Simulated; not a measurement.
# Yb4Pb2, r2SCAN: a self-consistent calculation at fixed positions

Program: an electronic-structure code (development build), plane waves with its own PAW datasets. The cell is a known structure type with other elements put in, at an estimated volume. It was generated, and needn't be a real material.

## Input

Lengths are in Å, energies in eV and positions fractional. Keys for the starting density, mixing and convergence are left out.

```yaml
crystal:
  lattice:
    - [-3.606748, 3.606748, 3.034832]
    - [3.606748, -3.606748, 3.034832]
    - [3.606748, 3.606748, -3.034832]
  atoms:
    - { symbol: Yb, position: [0.6661, 0.1661, 0.8322] }
    - { symbol: Yb, position: [0.1661, 0.3339, 0.5] }
    - { symbol: Yb, position: [0.3339, 0.8339, 0.1678] }
    - { symbol: Yb, position: [0.8339, 0.6661, 0.5] }
    - { symbol: Pb, position: [0.25, 0.25, 0.0] }
    - { symbol: Pb, position: [0.75, 0.75, 0.0] }
kpoints:
  mp_grid: { grid: [4, 4, 4], shift: [0.0, 0.0, 0.0] }
magnetization:
  spin_polarized: false
scf:
  occupations: { method: fermi_dirac }
  lower_state_search: standard
hamiltonian:
  pseudopotentials: { kind: paw }
  xc: r2scan
basis:
  ecutwfc: 500
```

## Result

- Free energy: -79066.6783 eV per cell, -13177.7797 eV per atom (its zero depends on the PAW datasets)
- Energy extrapolated to zero smearing: -79066.4794 eV per cell
- Valence electrons: 124
- k-points at the start of the run: 13
- Spin: not polarised

Electrons near each atom are the smooth valence density's integral over a sphere (radii in Å: Yb 1.40, Pb 1.40). The spheres may overlap, only waves up to 11 Å⁻¹ are summed, and the values aren't ionic charges.

| Atom | Electrons |
|---|---|
| Yb 1 | 22.08 |
| Yb 2 | 22.08 |
| Yb 3 | 22.08 |
| Yb 4 | 22.08 |
| Pb 5 | 12.42 |
| Pb 6 | 12.42 |

Long-wave Fourier components of the smooth valence density, as its integral over the cell times exp(-iG·r), in electrons:

| h k l | d, Å | Re | Im |
|---|---|---|---|
| 0 0 1 | 5.101 | 1.31 | 0.00 |
| 1 -1 0 | 5.101 | 1.31 | 0.00 |
| 1 -1 1 | 3.607 | -17.9 | 0.00 |
| 1 -1 -1 | 3.607 | -17.9 | 0.00 |
| 1 1 -1 | 3.035 | 50.5 | 0.00 |
| 1 0 1 | 2.849 | -47.9 | 0.00 |
| 0 1 1 | 2.849 | 47.9 | 0.00 |
| 0 1 -2 | 2.849 | -47.9 | 0.00 |
| 1 0 -2 | 2.849 | 47.9 | 0.00 |
| 1 -2 0 | 2.849 | -47.9 | 0.00 |
| 1 -2 1 | 2.849 | 47.9 | 0.00 |
| 2 -1 0 | 2.849 | 47.9 | 0.00 |
| 2 -1 -1 | 2.849 | -47.9 | 0.00 |
| 0 2 -1 | 2.608 | -28.0 | 0.00 |

This state isn't known to be the ground state.
